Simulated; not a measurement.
# Re2Ag4Cl12, a composed functional: a self-consistent calculation at fixed positions

Program: an electronic-structure code (development build), plane waves with its own PAW datasets. The cell is strained, with displaced atoms. It was generated, and needn't be a real material.

## Input

Lengths are in Å, energies in eV and positions fractional. Keys for the starting density, mixing and convergence are left out.

```yaml
crystal:
  lattice:
    - [6.569122, 3.786815, -5.574066]
    - [-3.284151, 5.684404, 0.003329]
    - [3.286047, 1.899157, 5.57973]
  atoms:
    - { symbol: Re, position: [0.499475, 0.998387, 0.00925] }
    - { symbol: Re, position: [0.99709, 0.503487, 0.515662] }
    - { symbol: Ag, position: [0.241459, 0.997579, 0.535666] }
    - { symbol: Ag, position: [0.726337, 0.501167, 0.029688] }
    - { symbol: Ag, position: [0.260542, 0.514857, 0.968594] }
    - { symbol: Ag, position: [0.772049, 0.014344, 0.466042] }
    - { symbol: Cl, position: [0.058252, 0.205502, 0.306215] }
    - { symbol: Cl, position: [0.56001, 0.702008, 0.817236] }
    - { symbol: Cl, position: [0.238594, 0.611825, 0.500611] }
    - { symbol: Cl, position: [0.741497, 0.10608, 0.987819] }
    - { symbol: Cl, position: [0.46235, 0.176955, 0.710108] }
    - { symbol: Cl, position: [0.942536, 0.687073, 0.216772] }
    - { symbol: Cl, position: [0.445547, 0.29851, 0.188094] }
    - { symbol: Cl, position: [0.942468, 0.784599, 0.688364] }
    - { symbol: Cl, position: [0.258987, 0.88625, 0.986998] }
    - { symbol: Cl, position: [0.757262, 0.386142, 0.512623] }
    - { symbol: Cl, position: [0.056171, 0.323754, 0.788709] }
    - { symbol: Cl, position: [0.542833, 0.821118, 0.293074] }
kpoints:
  mp_grid: { grid: [2, 3, 3], shift: [0.5, 0.0, 0.5] }
magnetization:
  spin_polarized: false
scf:
  occupations: { method: fermi_dirac }
  lower_state_search: "off"
hamiltonian:
  pseudopotentials: { kind: paw }
  xc: { exchange: r2scan, correlation: pbe }
basis:
  ecutwfc: 500
```

## Result

- Free energy: -65186.9756 eV per cell, -3621.4986 eV per atom (its zero depends on the PAW datasets)
- Energy extrapolated to zero smearing: -65186.6939 eV per cell
- Valence electrons: 190
- k-points at the start of the run: 9
- Spin: not polarised

Electrons near each atom are the smooth valence density's integral over a sphere (radii in Å: Re 1.40, Ag 1.40, Cl 1.28). The spheres may overlap, only waves up to 11 Å⁻¹ are summed, and the values aren't ionic charges.

| Atom | Electrons |
|---|---|
| Re 1 | 13.60 |
| Re 2 | 13.66 |
| Ag 3 | 17.85 |
| Ag 4 | 17.88 |
| Ag 5 | 17.89 |
| Ag 6 | 17.86 |
| Cl 7 | 6.23 |
| Cl 8 | 6.29 |
| Cl 9 | 6.28 |
| Cl 10 | 6.27 |
| Cl 11 | 6.29 |
| Cl 12 | 6.27 |
| Cl 13 | 6.27 |
| Cl 14 | 6.33 |
| Cl 15 | 6.31 |
| Cl 16 | 6.29 |
| Cl 17 | 6.35 |
| Cl 18 | 6.31 |

Long-wave Fourier components of the smooth valence density, as its integral over the cell times exp(-iG·r), in electrons:

| h k l | d, Å | Re | Im |
|---|---|---|---|
| 1 0 0 | 9.405 | -0.79 | 0.35 |
| 0 0 1 | 6.744 | 0.21 | 2.14 |
| 0 1 0 | 6.565 | -0.24 | 1.30 |
| 1 0 -1 | 5.578 | -47.3 | -1.96 |
| 1 0 1 | 5.388 | -22.5 | 1.41 |
| 1 -1 0 | 5.386 | -25.6 | -0.40 |
| 1 1 0 | 5.380 | -17.9 | 0.02 |
| 0 1 1 | 4.705 | -28.2 | 0.63 |
| 0 1 -1 | 4.703 | -26.7 | 4.54 |
| 2 0 0 | 4.702 | -27.1 | -0.23 |
| 1 -1 -1 | 4.253 | 0.19 | 3.79 |
| 1 1 -1 | 4.249 | -0.31 | 0.44 |
| 1 -1 1 | 4.165 | 2.70 | -1.46 |
| 1 1 1 | 4.164 | 0.72 | -0.89 |

This state isn't known to be the ground state.
